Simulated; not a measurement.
# Si7, PBEsol: a self-consistent calculation at fixed positions

Program: an electronic-structure code (development build), plane waves with its own PAW datasets. The cell is a crystal's, with a point defect. It was generated, and needn't be a real material.

## Input

Lengths are in Å, energies in eV and positions fractional. Keys for the starting density, mixing and convergence are left out.

```yaml
crystal:
  lattice:
    - [-3.307927, 3.277894, 3.409439]
    - [3.278642, -3.204287, 3.306546]
    - [3.405308, 3.301668, -3.335831]
  atoms:
    - { symbol: Si, position: [0.200134, 0.232005, 0.172598] }
    - { symbol: Si, position: [0.473183, 0.941368, 0.270316] }
    - { symbol: Si, position: [0.342978, 0.588199, 0.073062] }
    - { symbol: Si, position: [0.041438, 0.310141, 0.566851] }
    - { symbol: Si, position: [0.556326, 0.995209, 0.703942] }
    - { symbol: Si, position: [0.687344, 0.489181, 0.946996] }
    - { symbol: Si, position: [0.006196, 0.733121, 0.537133] }
kpoints:
  mp_grid: { grid: [4, 4, 4], shift: [0.5, 0.0, 0.0] }
magnetization:
  spin_polarized: false
scf:
  occupations: { method: gaussian, width: 0.0236 }
  lower_state_search: "off"
hamiltonian:
  pseudopotentials: { kind: paw }
  xc: pbesol
basis:
  ecutwfc: 420
```

## Result

- Free energy: -4340.7473 eV per cell, -620.1068 eV per atom (its zero depends on the PAW datasets)
- Energy extrapolated to zero smearing: -4340.7460 eV per cell
- Valence electrons: 28
- k-points at the start of the run: 32
- Spin: not polarised

Electrons near each atom are the smooth valence density's integral over a sphere (radii in Å: Si 1.40). The spheres may overlap, only waves up to 11 Å⁻¹ are summed, and the values aren't ionic charges.

| Atom | Electrons |
|---|---|
| Si 1 | 3.03 |
| Si 2 | 3.99 |
| Si 3 | 4.20 |
| Si 4 | 3.07 |
| Si 5 | 3.17 |
| Si 6 | 2.99 |
| Si 7 | 2.87 |

Long-wave Fourier components of the smooth valence density, as its integral over the cell times exp(-iG·r), in electrons:

| h k l | d, Å | Re | Im |
|---|---|---|---|
| 1 0 -1 | 4.758 | -0.65 | -1.68 |
| 0 0 1 | 4.758 | 0.07 | -1.04 |
| 1 0 0 | 4.752 | -1.52 | -2.38 |
| 0 1 0 | 4.715 | -0.62 | -0.07 |
| 0 1 -1 | 4.647 | -3.55 | -0.02 |
| 1 -1 0 | 4.619 | -2.05 | 2.00 |
| 1 1 -1 | 3.357 | 3.49 | -1.45 |
| 1 -1 -1 | 3.341 | 1.04 | 1.09 |
| 1 -1 1 | 3.288 | 2.80 | -0.82 |
| 1 1 0 | 2.756 | -1.48 | -0.74 |
| 0 1 1 | 2.752 | -1.22 | -0.24 |
| 1 0 -2 | 2.748 | 3.45 | 0.93 |
| 2 0 -1 | 2.745 | -3.76 | -0.17 |
| 1 0 1 | 2.744 | -3.13 | 0.34 |

This state isn't known to be the ground state.
